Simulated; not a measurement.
# YBaBi2Tl5, r2SCAN: a self-consistent calculation at fixed positions

Program: an electronic-structure code (development build), plane waves with its own PAW datasets. The cell is a known structure type with other elements put in, at an estimated volume. It was generated, and needn't be a real material.

## Input

Lengths are in Å, energies in eV and positions fractional. Keys for the starting density, mixing and convergence are left out.

```yaml
crystal:
  lattice:
    - [5.140074, 0.0, 0.0]
    - [0.0, 5.11412, 0.0]
    - [0.0, 0.0, 9.886273]
  atoms:
    - { symbol: "Y", position: [0.0, 0.0, 0.5] }
    - { symbol: Ba, position: [0.0, 0.0, 0.0] }
    - { symbol: Bi, position: [0.5, 0.5, 0.26399] }
    - { symbol: Bi, position: [0.5, 0.5, 0.73601] }
    - { symbol: Tl, position: [0.5, 0.5, 0.0] }
    - { symbol: Tl, position: [0.5, 0.0, 0.3137] }
    - { symbol: Tl, position: [0.5, 0.0, 0.6863] }
    - { symbol: Tl, position: [0.0, 0.5, 0.3127] }
    - { symbol: Tl, position: [0.0, 0.5, 0.6873] }
kpoints:
  mp_grid: { grid: [4, 4, 2], shift: [0.0, 0.5, 0.5] }
magnetization:
  spin_polarized: false
scf:
  occupations: { method: gaussian, width: 0.0299 }
  lower_state_search: "off"
hamiltonian:
  pseudopotentials: { kind: paw }
  xc: r2scan
basis:
  ecutwfc: 500
```

## Result

- Free energy: -91931.9246 eV per cell, -10214.6583 eV per atom (its zero depends on the PAW datasets)
- Energy extrapolated to zero smearing: -91931.9246 eV per cell
- Valence electrons: 116
- k-points at the start of the run: 6
- Spin: not polarised

Electrons near each atom are the smooth valence density's integral over a sphere (radii in Å: Y 1.40, Ba 1.40, Bi 1.40, Tl 1.40). The spheres may overlap, only waves up to 11 Å⁻¹ are summed, and the values aren't ionic charges.

| Atom | Electrons |
|---|---|
| Y 1 | 8.85 |
| Ba 2 | 7.33 |
| Bi 3 | 13.29 |
| Bi 4 | 13.29 |
| Tl 5 | 11.57 |
| Tl 6 | 11.62 |
| Tl 7 | 11.62 |
| Tl 8 | 11.61 |
| Tl 9 | 11.61 |

Long-wave Fourier components of the smooth valence density, as its integral over the cell times exp(-iG·r), in electrons:

| h k l | d, Å | Re | Im |
|---|---|---|---|
| 0 0 1 | 9.886 | -10.4 | 0.00 |
| 1 0 0 | 5.140 | -19.0 | 0.00 |
| 0 1 0 | 5.114 | -19.0 | 0.00 |
| 0 0 2 | 4.943 | -26.5 | 0.00 |
| 1 0 1 | 4.561 | -9.32 | 0.00 |
| 1 0 -1 | 4.561 | -9.32 | 0.00 |
| 0 1 1 | 4.542 | -9.52 | 0.00 |
| 0 1 -1 | 4.542 | -9.52 | 0.00 |
| 1 1 0 | 3.625 | 4.71 | 0.00 |
| 1 -1 0 | 3.625 | 4.71 | 0.00 |
| 1 0 2 | 3.563 | 20.6 | 0.00 |
| 1 0 -2 | 3.563 | 20.6 | 0.00 |
| 0 1 2 | 3.554 | 20.7 | 0.00 |
| 0 1 -2 | 3.554 | 20.7 | 0.00 |

This state isn't known to be the ground state.
